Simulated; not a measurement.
# TbHg3, r2SCAN: a self-consistent calculation at fixed positions

Program: an electronic-structure code (development build), plane waves with its own PAW datasets. The cell is a known structure type with other elements put in, at an estimated volume. It was generated, and needn't be a real material.

## Input

Lengths are in Å, energies in eV and positions fractional. Keys for the starting density, mixing and convergence are left out.

```yaml
crystal:
  lattice:
    - [4.590069, 0.0, 0.0]
    - [0.0, 4.590069, 0.0]
    - [0.0, 0.0, 4.590069]
  atoms:
    - { symbol: Tb, position: [0.0, 0.0, 0.0] }
    - { symbol: Hg, position: [0.0, 0.5, 0.5] }
    - { symbol: Hg, position: [0.5, 0.0, 0.5] }
    - { symbol: Hg, position: [0.5, 0.5, 0.0] }
kpoints:
  mp_grid: { grid: [4, 4, 4], shift: [0.0, 0.0, 0.0] }
magnetization:
  spin_polarized: false
scf:
  occupations: { method: gaussian, width: 0.2167 }
  lower_state_search: standard
hamiltonian:
  pseudopotentials: { kind: paw }
  xc: r2scan
basis:
  ecutwfc: 500
```

## Result

- Free energy: -51436.2911 eV per cell, -12859.0728 eV per atom (its zero depends on the PAW datasets)
- Energy extrapolated to zero smearing: -51436.2077 eV per cell
- Valence electrons: 79
- k-points at the start of the run: 36 (the crystal's symmetry wasn't imposed)
- Spin: not polarised

Electrons near each atom are the smooth valence density's integral over a sphere (radii in Å: Tb 1.40, Hg 1.40). The spheres may overlap, only waves up to 11 Å⁻¹ are summed, and the values aren't ionic charges.

| Atom | Electrons |
|---|---|
| Tb 1 | 16.75 |
| Hg 2 | 18.64 |
| Hg 3 | 18.64 |
| Hg 4 | 18.64 |

Long-wave Fourier components of the smooth valence density, as the integral over the cell of the density times exp(-iG·r), in electrons:

| h k l | d, Å | Re | Im |
|---|---|---|---|
| 0 0 1 | 4.590 | -1.32 | 0.00 |
| 0 1 0 | 4.590 | -1.32 | 0.00 |
| 1 0 0 | 4.590 | -1.32 | 0.00 |
| 0 1 1 | 3.246 | -1.11 | 0.00 |
| 0 1 -1 | 3.246 | -1.11 | 0.00 |
| 1 0 1 | 3.246 | -1.11 | 0.00 |
| 1 0 -1 | 3.246 | -1.11 | 0.00 |
| 1 1 0 | 3.246 | -1.11 | 0.00 |
| 1 -1 0 | 3.246 | -1.11 | 0.00 |
| 1 1 1 | 2.650 | 43.9 | 0.00 |
| 1 1 -1 | 2.650 | 43.9 | 0.00 |
| 1 -1 1 | 2.650 | 43.9 | 0.00 |
| 1 -1 -1 | 2.650 | 43.9 | 0.00 |
| 0 0 2 | 2.295 | 37.5 | 0.00 |

This state isn't known to be the ground state. Spin polarisation was switched off, and a magnetic state may lie much lower.
